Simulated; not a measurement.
# S2CuTm, PBE: a self-consistent calculation at fixed positions

Program: an electronic-structure code (development build), plane waves with its own PAW datasets. The cell is a known structure type with other elements put in, then strained and with its atoms displaced. It was generated, and needn't be a real material.

## Input

Lengths are in Å, energies in eV and positions fractional. Keys for the starting density, mixing and convergence are left out.

```yaml
crystal:
  lattice:
    - [1.89138, 3.262516, 0.003774]
    - [-1.947219, 3.294756, 0.024448]
    - [-0.033769, 0.026614, 6.389333]
  atoms:
    - { symbol: S, position: [0.349561, 0.297091, 0.78577] }
    - { symbol: S, position: [0.672282, 0.676526, 0.25668] }
    - { symbol: Cu, position: [0.369068, 0.308136, 0.403147] }
    - { symbol: Tm, position: [0.976519, 0.03188, 0.986731] }
kpoints:
  mp_grid: { grid: [6, 5, 3], shift: [0.0, 0.5, 0.0] }
magnetization:
  spin_polarized: false
scf:
  occupations: { method: fermi_dirac }
  lower_state_search: "off"
hamiltonian:
  pseudopotentials: { kind: paw }
  xc: pbe
basis:
  ecutwfc: 420
```

## Result

- Free energy: -21345.0683 eV per cell, -5336.2671 eV per atom (its zero depends on the PAW datasets)
- Energy extrapolated to zero smearing: -21344.8690 eV per cell
- Valence electrons: 54
- k-points at the start of the run: 46
- Spin: not polarised

Electrons near each atom are the smooth valence density's integral over a sphere (radii in Å: S 1.32, Cu 1.40, Tm 1.40). The spheres may overlap, only waves up to 11 Å⁻¹ are summed, and the values aren't ionic charges.

| Atom | Electrons |
|---|---|
| S 1 | 5.54 |
| S 2 | 5.44 |
| Cu 3 | 18.45 |
| Tm 4 | 21.06 |

Long-wave Fourier components of the smooth valence density, as the integral over the cell of the density times exp(-iG·r), in electrons:

| h k l | d, Å | Re | Im |
|---|---|---|---|
| 0 0 1 | 6.389 | 6.97 | -8.45 |
| 0 1 0 | 3.337 | 8.61 | -17.7 |
| 1 0 0 | 3.288 | 2.82 | -8.41 |
| 1 1 0 | 3.278 | 6.17 | 12.6 |
| 0 0 2 | 3.194 | 15.7 | 18.3 |
| 0 1 1 | 2.974 | 16.7 | 11.9 |
| 0 1 -1 | 2.942 | 22.0 | 2.65 |
| 1 0 -1 | 2.929 | 25.0 | 3.76 |
| 1 1 1 | 2.927 | 23.8 | -5.95 |
| 1 0 1 | 2.918 | 20.9 | 16.9 |
| 1 1 -1 | 2.907 | 16.8 | -15.7 |
| 0 1 2 | 2.323 | 24.5 | -9.01 |
| 1 1 2 | 2.297 | 1.62 | -0.16 |
| 1 0 -2 | 2.297 | 2.42 | 4.85 |

This state isn't known to be the ground state. Spin polarisation was switched off, and a magnetic state may lie much lower.
